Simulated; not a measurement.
# CdTi3, PBE: a self-consistent calculation at fixed positions

Program: an electronic-structure code (development build), plane waves with its own PAW datasets. The cell is a known structure type with other elements put in, then strained and with its atoms displaced. It was generated, and needn't be a real material.

## Input

Lengths are in Å, energies in eV and positions fractional. Keys for the starting density, mixing and convergence are left out.

```yaml
crystal:
  lattice:
    - [4.926059, 0.130017, 0.062059]
    - [0.130017, 5.037416, -0.065493]
    - [0.062059, -0.065493, 5.172507]
  atoms:
    - { symbol: Cd, position: [0.030525, 0.991527, 0.962636] }
    - { symbol: Ti, position: [0.513598, 0.01217, 0.530189] }
    - { symbol: Ti, position: [0.022692, 0.468022, 0.481285] }
    - { symbol: Ti, position: [0.477107, 0.497417, 0.036034] }
kpoints:
  mp_grid: { grid: [4, 4, 4], shift: [0.0, 0.5, 0.5] }
magnetization:
  spin_polarized: false
scf:
  occupations: { method: methfessel_paxton, width: 0.0912 }
  lower_state_search: "off"
hamiltonian:
  pseudopotentials: { kind: paw }
  xc: pbe
basis:
  ecutwfc: 420
```

## Result

- Free energy: -15748.0782 eV per cell, -3937.0196 eV per atom (its zero depends on the PAW datasets)
- Energy extrapolated to zero smearing: -15748.0794 eV per cell
- Valence electrons: 56
- k-points at the start of the run: 32
- Spin: not polarised

Electrons near each atom are the smooth valence density's integral over a sphere (radii in Å: Cd 1.40, Ti 1.40). The spheres may overlap, only waves up to 11 Å⁻¹ are summed, and the values aren't ionic charges.

| Atom | Electrons |
|---|---|
| Cd 1 | 18.57 |
| Ti 2 | 10.31 |
| Ti 3 | 10.31 |
| Ti 4 | 10.31 |

Long-wave Fourier components of the smooth valence density, as its integral over the cell times exp(-iG·r), in electrons:

| h k l | d, Å | Re | Im |
|---|---|---|---|
| 0 0 1 | 5.170 | 6.95 | 2.47 |
| 0 1 0 | 5.031 | 7.54 | -1.99 |
| 1 0 0 | 4.920 | 7.09 | -5.24 |
| 0 1 -1 | 3.655 | 6.95 | -4.95 |
| 1 1 0 | 3.614 | 6.76 | 0.13 |
| 1 0 1 | 3.611 | 6.60 | -0.67 |
| 0 1 1 | 3.558 | 6.32 | 10.7 |
| 1 0 -1 | 3.519 | 6.32 | -6.11 |
| 1 -1 0 | 3.428 | 6.74 | 0.18 |
| 1 1 -1 | 2.962 | 33.1 | -2.40 |
| 1 1 1 | 2.962 | 34.0 | -0.38 |
| 1 -1 1 | 2.906 | 33.7 | -3.77 |
| 1 -1 -1 | 2.811 | 30.4 | -5.34 |
| 0 0 2 | 2.585 | 28.4 | 1.81 |

This state isn't known to be the ground state.
